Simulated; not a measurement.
# CdCa3O, r2SCAN: a self-consistent calculation at fixed positions

Program: an electronic-structure code (development build), plane waves with its own PAW datasets. The cell is a known structure type with other elements put in, then strained and with its atoms displaced. It was generated, and needn't be a real material.

## Input

Lengths are in Å, energies in eV and positions fractional. Keys for the starting density, mixing and convergence are left out.

```yaml
crystal:
  lattice:
    - [4.62753, 0.038175, 0.040792]
    - [0.038175, 4.683874, 0.106091]
    - [0.040792, 0.106091, 4.668873]
  atoms:
    - { symbol: Cd, position: [0.533324, 0.521208, 0.43652] }
    - { symbol: Ca, position: [0.518782, 0.940971, 0.958066] }
    - { symbol: Ca, position: [0.039931, 0.505833, 0.010705] }
    - { symbol: Ca, position: [0.995442, 0.009171, 0.487341] }
    - { symbol: O, position: [0.988189, 0.989044, 0.04093] }
kpoints:
  mp_grid: { grid: [4, 4, 4], shift: [0.0, 0.5, 0.0] }
magnetization:
  spin_polarized: false
scf:
  occupations: { method: gaussian, width: 0.0264 }
  lower_state_search: "off"
hamiltonian:
  pseudopotentials: { kind: paw }
  xc: r2scan
basis:
  ecutwfc: 500
```

## Result

- Free energy: -14305.1085 eV per cell, -2861.0217 eV per atom (its zero depends on the PAW datasets)
- Energy extrapolated to zero smearing: -14305.1079 eV per cell
- Valence electrons: 56
- k-points at the start of the run: 32
- Spin: not polarised

Electrons near each atom are the smooth valence density's integral over a sphere (radii in Å: Cd 1.40, Ca 1.40, O 0.95). The spheres may overlap, only waves up to 11 Å⁻¹ are summed, and the values aren't ionic charges.

| Atom | Electrons |
|---|---|
| Cd 1 | 18.92 |
| Ca 2 | 8.63 |
| Ca 3 | 8.61 |
| Ca 4 | 8.68 |
| O 5 | 5.76 |

Long-wave Fourier components of the smooth valence density, as its integral over the cell times exp(-iG·r), in electrons:

| h k l | d, Å | Re | Im |
|---|---|---|---|
| 0 1 0 | 4.680 | -4.41 | 5.19 |
| 0 0 1 | 4.665 | -3.07 | -7.11 |
| 1 0 0 | 4.627 | -3.77 | 3.16 |
| 0 1 1 | 3.381 | 11.5 | 6.94 |
| 1 1 0 | 3.317 | 12.7 | -4.10 |
| 1 0 1 | 3.313 | 12.5 | -1.57 |
| 1 -1 0 | 3.264 | 13.8 | 3.52 |
| 1 0 -1 | 3.257 | 10.5 | -5.06 |
| 0 1 -1 | 3.232 | 10.7 | -4.38 |
| 1 1 1 | 2.761 | -22.8 | -2.22 |
| 1 -1 -1 | 2.699 | -20.7 | 11.0 |
| 1 -1 1 | 2.650 | -22.1 | -3.28 |
| 1 1 -1 | 2.648 | -19.9 | 11.6 |
| 0 2 0 | 2.340 | 26.5 | -0.20 |

This state isn't known to be the ground state.
